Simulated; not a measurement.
# Sb4S4, r2SCAN: a self-consistent calculation at fixed positions

Program: an electronic-structure code (development build), plane waves with its own PAW datasets. The cell is a known structure type with other elements put in, at an estimated volume. It was generated, and needn't be a real material.

## Input

Lengths are in Å, energies in eV and positions fractional. Keys for the starting density, mixing and convergence are left out.

```yaml
crystal:
  lattice:
    - [-3.866013, 3.866013, 3.376431]
    - [3.866013, -3.866013, 3.376431]
    - [3.866013, 3.866013, -3.376431]
  atoms:
    - { symbol: Sb, position: [0.75, 0.25, 0.5] }
    - { symbol: Sb, position: [0.25, 0.75, 0.5] }
    - { symbol: Sb, position: [0.25, 0.25, 0.0] }
    - { symbol: Sb, position: [0.75, 0.75, 0.0] }
    - { symbol: S, position: [0.679, 0.179, 0.858] }
    - { symbol: S, position: [0.179, 0.321, 0.5] }
    - { symbol: S, position: [0.321, 0.821, 0.142] }
    - { symbol: S, position: [0.821, 0.679, 0.5] }
kpoints:
  mp_grid: { grid: [4, 4, 4], shift: [0.0, 0.0, 0.0] }
magnetization:
  spin_polarized: false
scf:
  occupations: { method: cold, width: 0.1518 }
  lower_state_search: "off"
hamiltonian:
  pseudopotentials: { kind: paw }
  xc: r2scan
basis:
  ecutwfc: 500
```

## Result

- Free energy: -29616.7389 eV per cell, -3702.0924 eV per atom (its zero depends on the PAW datasets)
- Energy extrapolated to zero smearing: -29616.7382 eV per cell
- Valence electrons: 84
- k-points at the start of the run: 13
- Spin: not polarised

Electrons near each atom are the smooth valence density's integral over a sphere (radii in Å: Sb 1.40, S 1.32). The spheres may overlap, only waves up to 11 Å⁻¹ are summed, and the values aren't ionic charges.

| Atom | Electrons |
|---|---|
| Sb 1 | 13.00 |
| Sb 2 | 13.00 |
| Sb 3 | 12.78 |
| Sb 4 | 12.78 |
| S 5 | 5.21 |
| S 6 | 5.21 |
| S 7 | 5.21 |
| S 8 | 5.21 |

Long-wave Fourier components of the smooth valence density, as its integral over the cell times exp(-iG·r), in electrons:

| h k l | d, Å | Re | Im |
|---|---|---|---|
| 0 0 1 | 5.467 | -3.29 | 0.00 |
| 1 -1 0 | 5.467 | -3.29 | 0.00 |
| 1 -1 1 | 3.866 | 32.8 | 0.00 |
| 1 -1 -1 | 3.866 | 32.8 | 0.00 |
| 1 1 -1 | 3.376 | -25.8 | 0.00 |
| 0 1 1 | 3.078 | 7.73 | 0.00 |
| 0 1 -2 | 3.078 | -7.73 | 0.00 |
| 1 0 1 | 3.078 | -7.73 | 0.00 |
| 1 0 -2 | 3.078 | 7.73 | 0.00 |
| 1 -2 0 | 3.078 | -7.73 | 0.00 |
| 1 -2 1 | 3.078 | 7.73 | 0.00 |
| 2 -1 0 | 3.078 | 7.73 | 0.00 |
| 2 -1 -1 | 3.078 | -7.73 | 0.00 |
| 0 2 -1 | 2.873 | -1.69 | 0.00 |

This state isn't known to be the ground state.
